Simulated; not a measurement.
# NaSnBi, PBE: a self-consistent calculation at fixed positions

Program: an electronic-structure code (development build), plane waves with its own PAW datasets. The cell is a known structure type with other elements put in, then strained and with its atoms displaced. It was generated, and needn't be a real material.

## Input

Lengths are in Å, energies in eV and positions fractional. Keys for the starting density, mixing and convergence are left out.

```yaml
crystal:
  lattice:
    - [0.095341, 3.461582, 3.399396]
    - [3.539487, 0.030372, 3.464365]
    - [3.479822, 3.466885, 0.090038]
  atoms:
    - { symbol: Na, position: [0.975733, 0.013649, 0.027776] }
    - { symbol: Sn, position: [0.242903, 0.223733, 0.320392] }
    - { symbol: Bi, position: [0.738051, 0.721967, 0.732163] }
kpoints:
  mp_grid: { grid: [5, 5, 5], shift: [0.0, 0.5, 0.0] }
magnetization:
  spin_polarized: false
scf:
  occupations: { method: fermi_dirac }
  lower_state_search: "off"
hamiltonian:
  pseudopotentials: { kind: paw }
  xc: pbe
basis:
  ecutwfc: 420
```

## Result

- Free energy: -19906.6826 eV per cell, -6635.5609 eV per atom (its zero depends on the PAW datasets)
- Energy extrapolated to zero smearing: -19906.6728 eV per cell
- Valence electrons: 38
- k-points at the start of the run: 63
- Spin: not polarised

Electrons near each atom are the smooth valence density's integral over a sphere (radii in Å: Na 1.40, Sn 1.40, Bi 1.40). The spheres may overlap, only waves up to 11 Å⁻¹ are summed, and the values aren't ionic charges.

| Atom | Electrons |
|---|---|
| Na 1 | 8.59 |
| Sn 2 | 12.19 |
| Bi 3 | 12.90 |

Long-wave Fourier components of the smooth valence density, as its integral over the cell times exp(-iG·r), in electrons:

| h k l | d, Å | Re | Im |
|---|---|---|---|
| 1 1 1 | 4.046 | 13.3 | -0.60 |
| 0 1 0 | 3.999 | 7.16 | -0.46 |
| 0 0 1 | 3.906 | 1.82 | -0.22 |
| 1 0 0 | 3.899 | 6.86 | 1.25 |
| 0 1 1 | 3.459 | -10.7 | -1.92 |
| 1 0 1 | 3.449 | -10.3 | 1.66 |
| 1 1 0 | 3.384 | -10.4 | -3.61 |
| 1 2 1 | 2.476 | 18.0 | 1.56 |
| 1 1 2 | 2.455 | 16.4 | -3.05 |
| 1 -1 0 | 2.430 | 18.4 | 0.01 |
| 2 1 1 | 2.424 | 17.9 | 1.59 |
| 0 1 -1 | 2.407 | 17.2 | 4.63 |
| 1 0 -1 | 2.366 | 17.0 | 4.67 |
| 1 2 2 | 2.115 | -0.48 | -3.06 |

This state isn't known to be the ground state.
